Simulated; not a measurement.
# IrZr, HSE06: a self-consistent calculation at fixed positions

Program: an electronic-structure code (development build), plane waves with its own PAW datasets. The cell is a known structure type with other elements put in, then strained and with its atoms displaced. It was generated, and needn't be a real material.

## Input

Lengths are in Å, energies in eV and positions fractional. Keys for the starting density, mixing and convergence are left out.

```yaml
crystal:
  lattice:
    - [3.281785, 0.010586, -0.031564]
    - [0.010586, 3.192403, 0.033154]
    - [-0.031564, 0.033154, 3.058331]
  atoms:
    - { symbol: Ir, position: [0.013596, 0.960176, 0.994498] }
    - { symbol: Zr, position: [0.510257, 0.49072, 0.482047] }
kpoints:
  mp_grid: { grid: [4, 4, 4], shift: [0, 0, 0] }
magnetization:
  spin_polarized: false
scf:
  occupations: { method: fermi_dirac }
hamiltonian:
  pseudopotentials: { kind: paw }
  xc: hse06
basis:
  ecutwfc: 420
```

## Result

The hybrid ran on the mesh above. Its free energy and density were then corrected to a 6×6×6 mesh, by adding the change that a PBE run showed between the two meshes.

- Free energy: -16124.5689 eV per cell, -8062.2844 eV per atom (its zero depends on the PAW datasets)
- Valence electrons: 29
- k-points at the start of the run: 36
- Spin: not polarised

Electrons near each atom are the smooth valence density's integral over a sphere (radii in Å: Ir 1.40, Zr 1.40). The spheres may overlap, only waves up to 11 Å⁻¹ are summed, and the values aren't ionic charges.

| Atom | Electrons |
|---|---|
| Ir 1 | 16.33 |
| Zr 2 | 10.37 |

Long-wave Fourier components of the smooth valence density, as its integral over the cell times exp(-iG·r), in electrons:

| h k l | d, Å | Re | Im |
|---|---|---|---|
| 1 0 0 | 3.281 | 4.29 | -0.51 |
| 0 1 0 | 3.192 | 3.94 | 2.29 |
| 0 0 1 | 3.057 | 4.22 | -0.34 |
| 1 1 0 | 2.296 | 11.0 | 1.14 |
| 1 -1 0 | 2.280 | 10.6 | -2.81 |
| 1 0 -1 | 2.260 | 10.8 | -1.53 |
| 0 1 1 | 2.232 | 10.4 | 2.59 |
| 1 0 1 | 2.215 | 10.5 | -0.17 |
| 0 1 -1 | 2.185 | 10.2 | 1.23 |
| 1 -1 -1 | 1.854 | 1.89 | -1.11 |
| 1 1 1 | 1.837 | 2.02 | 0.65 |
| 1 1 -1 | 1.835 | 2.07 | 0.91 |
| 1 -1 1 | 1.803 | 1.82 | -1.30 |
| 2 0 0 | 1.641 | 5.44 | -0.86 |

This state isn't known to be the ground state.
